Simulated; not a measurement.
# Fe2P2O6, PBE with on-site exact exchange: a self-consistent calculation at fixed positions

Program: an electronic-structure code (development build), plane waves with its own PAW datasets. The cell is a known structure type with other elements put in, at an estimated volume. It was generated, and needn't be a real material.

## Input

Lengths are in Å, energies in eV and positions fractional. Keys for the starting density, mixing and convergence are left out.

```yaml
crystal:
  lattice:
    - [4.93953377, 0.0, 0.0]
    - [-2.46976688, 4.27776223, 0.0]
    - [0.0, -2.85183744, 5.0059165]
  atoms:
    - { symbol: Fe, position: [0.0, 0.0, 0.0], spin: 4.0 }
    - { symbol: Fe, position: [0.5, 0.0, 0.5], spin: 4.0 }
    - { symbol: P, position: [0.25, 0.5, 0.75], spin: 0.0 }
    - { symbol: P, position: [0.75, 0.5, 0.25], spin: 0.0 }
    - { symbol: O, position: [0.5295, 0.5, 0.75], spin: 0.0 }
    - { symbol: O, position: [0.25, 0.7795, 0.75], spin: 0.0 }
    - { symbol: O, position: [0.9705, 0.2205, 0.75], spin: 0.0 }
    - { symbol: O, position: [0.4705, 0.5, 0.25], spin: 0.0 }
    - { symbol: O, position: [0.75, 0.2205, 0.25], spin: 0.0 }
    - { symbol: O, position: [0.0295, 0.7795, 0.25], spin: 0.0 }
kpoints:
  mp_grid: { grid: [5, 5, 4], shift: [0.0, 0.5, 0.0] }
magnetization:
  spin_polarized: true
scf:
  occupations: { method: fermi_dirac }
  lower_state_search: full
hamiltonian:
  pseudopotentials: { kind: paw }
  xc: pbe
  hubbard:
    projectors: all-electron-ortho-atomic
    sites: [{ species: Fe, l: d, exx: { coeff: 0.24 } }]
total_charge: 1
basis:
  ecutwfc: 420
```

## Result

- Free energy: -13867.4367 eV per cell, -1386.7437 eV per atom (its zero depends on the PAW datasets)
- Energy extrapolated to zero smearing: -13867.3912 eV per cell
- Valence electrons: 77
- k-points at the start of the run: 51 (the crystal's symmetry wasn't imposed)
- Spin: collinear
- Total spin moment of the cell: about 0.0 μB

Electrons near each atom are the smooth valence density's integral over a sphere (radii in Å: Fe 1.40, P 1.39, O 0.95). The spheres may overlap, only waves up to 11 Å⁻¹ are summed, and the values aren't ionic charges. The spin moments are the program's own, from other spheres that don't overlap.

| Atom | Electrons | Spin moment, μB |
|---|---|---|
| Fe 1 | 15.05 | -3.47 |
| Fe 2 | 15.05 | 3.47 |
| P 3 | 10.98 | 0.00 |
| P 4 | 10.98 | 0.00 |
| O 5 | 6.05 | 0.00 |
| O 6 | 6.05 | 0.00 |
| O 7 | 6.05 | 0.00 |
| O 8 | 6.05 | 0.00 |
| O 9 | 6.05 | 0.00 |
| O 10 | 6.05 | 0.00 |

Long-wave Fourier components of the smooth valence density, as its integral over the cell times exp(-iG·r), in electrons:

| h k l | d, Å | Re | Im |
|---|---|---|---|
| 0 1 0 | 3.717 | 14.0 | 0.00 |
| 1 0 -1 | 3.717 | 14.0 | 0.00 |
| 1 -1 1 | 3.717 | 14.1 | 0.00 |
| 1 0 1 | 2.822 | 30.1 | 0.00 |
| 1 -1 -1 | 2.822 | 30.2 | 0.00 |
| 0 1 -2 | 2.822 | 30.1 | 0.00 |
| 0 0 2 | 2.503 | -5.42 | 0.00 |
| 1 1 -1 | 2.470 | 11.6 | 0.00 |
| 1 -2 1 | 2.470 | 11.8 | 0.00 |
| 2 -1 0 | 2.470 | 11.8 | 0.00 |
| 0 1 1 | 2.458 | 0.17 | 0.00 |
| 1 0 -2 | 2.458 | -0.17 | 0.00 |
| 1 1 0 | 2.215 | 16.3 | 0.00 |
| 1 -2 0 | 2.215 | -16.0 | 0.00 |

This state isn't known to be the ground state.
